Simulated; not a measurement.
# Sn4Ga2Nb10, BLYP: a self-consistent calculation at fixed positions

Program: an electronic-structure code (development build), plane waves with its own PAW datasets. The cell is a slab in vacuum. It was generated, and needn't be a real material.

## Input

Lengths are in Å, energies in eV and positions fractional. Keys for the starting density, mixing and convergence are left out.

```yaml
crystal:
  lattice:
    - [8.324788, 0.0, 0.0]
    - [1.929289, -5.180018, 0.0]
    - [0.0, 0.0, 17.087394]
  atoms:
    - { symbol: Sn, position: [0.482226, 0.668427, 0.015852] }
    - { symbol: Sn, position: [0.210356, 0.723555, 0.320919] }
    - { symbol: Sn, position: [0.534629, 0.107943, 0.174898] }
    - { symbol: Sn, position: [0.819911, 0.424118, 0.330657] }
    - { symbol: Ga, position: [0.001734, 0.138344, 0.098119] }
    - { symbol: Ga, position: [0.987466, 0.609223, 0.098542] }
    - { symbol: Nb, position: [0.485467, 0.384877, 0.315663] }
    - { symbol: Nb, position: [0.487619, 0.830909, 0.31276] }
    - { symbol: Nb, position: [0.831554, 0.948284, 0.221297] }
    - { symbol: Nb, position: [0.698306, 0.996586, 0.042159] }
    - { symbol: Nb, position: [0.155393, 0.284497, 0.410717] }
    - { symbol: Nb, position: [0.307103, 0.704354, 0.156562] }
    - { symbol: Nb, position: [0.26512, 0.257114, 0.051103] }
    - { symbol: Nb, position: [0.807119, 0.960654, 0.402947] }
    - { symbol: Nb, position: [0.713418, 0.494227, 0.17578] }
    - { symbol: Nb, position: [0.170156, 0.274558, 0.219297] }
kpoints:
  mp_grid: { grid: [3, 4, 1], shift: [0.0, 0.5, 0.0] }
magnetization:
  spin_polarized: false
scf:
  occupations: { method: fermi_dirac, width: 0.096 }
  lower_state_search: "off"
hamiltonian:
  pseudopotentials: { kind: paw }
  xc: blyp
basis:
  ecutwfc: 420
```

## Result

- Free energy: -77385.8487 eV per cell, -4836.6155 eV per atom (its zero depends on the PAW datasets)
- Energy extrapolated to zero smearing: -77385.5101 eV per cell
- Valence electrons: 212
- k-points at the start of the run: 6
- Spin: not polarised

Electrons near each atom are the smooth valence density's integral over a sphere (radii in Å: Sn 1.40, Ga 1.40, Nb 1.40). The spheres may overlap, only waves up to 11 Å⁻¹ are summed, and the values aren't ionic charges.

| Atom | Electrons |
|---|---|
| Sn 1 | 12.27 |
| Sn 2 | 12.64 |
| Sn 3 | 12.77 |
| Sn 4 | 12.47 |
| Ga 5 | 12.21 |
| Ga 6 | 12.29 |
| Nb 7 | 11.63 |
| Nb 8 | 11.48 |
| Nb 9 | 11.31 |
| Nb 10 | 11.13 |
| Nb 11 | 10.99 |
| Nb 12 | 11.18 |
| Nb 13 | 11.20 |
| Nb 14 | 11.03 |
| Nb 15 | 11.23 |
| Nb 16 | 11.14 |

Long-wave Fourier components of the smooth valence density, as its integral over the cell times exp(-iG·r), in electrons:

| h k l | d, Å | Re | Im |
|---|---|---|---|
| 0 0 1 | 17.087 | 38.9 | -144 |
| 0 0 2 | 8.544 | -23.2 | -18.5 |
| 1 0 0 | 7.801 | -5.26 | 0.46 |
| 1 0 1 | 7.097 | -6.44 | 0.87 |
| 1 0 -1 | 7.097 | -8.97 | -3.23 |
| 1 0 2 | 5.761 | 6.32 | -8.58 |
| 1 0 -2 | 5.761 | 6.53 | 3.94 |
| 0 0 3 | 5.696 | 21.6 | -32.4 |
| 1 1 0 | 5.240 | -5.50 | 1.92 |
| 0 1 0 | 5.180 | -0.64 | -5.17 |
| 1 1 1 | 5.009 | -2.67 | -1.39 |
| 1 1 -1 | 5.009 | -6.63 | -1.03 |
| 0 1 1 | 4.957 | -1.92 | 6.14 |
| 0 1 -1 | 4.957 | 7.04 | 0.24 |

This state isn't known to be the ground state.
